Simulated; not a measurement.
# Au3Cd, PBE: a self-consistent calculation at fixed positions

Program: an electronic-structure code (development build), plane waves with its own PAW datasets. The cell is a known structure type with other elements put in, then strained and with its atoms displaced. It was generated, and needn't be a real material.

## Input

Lengths are in Å, energies in eV and positions fractional. Keys for the starting density, mixing and convergence are left out.

```yaml
crystal:
  lattice:
    - [-0.019086, 3.34151, 3.310657]
    - [3.289467, 0.018118, 3.273453]
    - [3.340194, 3.355033, -0.032609]
  atoms:
    - { symbol: Au, position: [0.219162, 0.339246, 0.22341] }
    - { symbol: Au, position: [0.689876, 0.829892, 0.781102] }
    - { symbol: Cd, position: [0.020599, 0.905312, 0.027025] }
    - { symbol: Au, position: [0.557475, 0.469012, 0.51143] }
kpoints:
  mp_grid: { grid: [5, 5, 5], shift: [0.5, 0.5, 0.5] }
magnetization:
  spin_polarized: false
scf:
  occupations: { method: fermi_dirac }
  lower_state_search: "off"
hamiltonian:
  pseudopotentials: { kind: paw }
  xc: pbe
basis:
  ecutwfc: 420
```

## Result

- Free energy: -47699.5493 eV per cell, -11924.8873 eV per atom (its zero depends on the PAW datasets)
- Energy extrapolated to zero smearing: -47699.5321 eV per cell
- Valence electrons: 77
- k-points at the start of the run: 63
- Spin: not polarised

Electrons near each atom are the smooth valence density's integral over a sphere (radii in Å: Au 1.40, Cd 1.40). The spheres may overlap, only waves up to 11 Å⁻¹ are summed, and the values aren't ionic charges.

| Atom | Electrons |
|---|---|
| Au 1 | 18.20 |
| Au 2 | 18.00 |
| Cd 3 | 19.31 |
| Au 4 | 17.99 |

Long-wave Fourier components of the smooth valence density, as its integral over the cell times exp(-iG·r), in electrons:

| h k l | d, Å | Re | Im |
|---|---|---|---|
| 0 0 1 | 3.875 | 6.32 | -1.68 |
| 1 0 0 | 3.855 | -0.26 | 2.23 |
| 1 1 1 | 3.825 | -0.45 | 8.21 |
| 0 1 0 | 3.797 | -1.67 | 6.35 |
| 1 0 1 | 3.339 | 0.79 | -16.5 |
| 0 1 1 | 3.324 | 4.17 | 20.6 |
| 1 1 0 | 3.308 | 0.83 | 10.5 |
| 1 0 -1 | 2.370 | 36.5 | 3.02 |
| 1 1 2 | 2.367 | 36.5 | -6.12 |
| 2 1 1 | 2.352 | 36.2 | -2.77 |
| 0 1 -1 | 2.348 | 31.8 | 1.29 |
| 1 -1 0 | 2.345 | 28.0 | 1.03 |
| 1 2 1 | 2.320 | 28.0 | -4.49 |
| 0 1 2 | 2.021 | -2.08 | 4.55 |

This state isn't known to be the ground state.
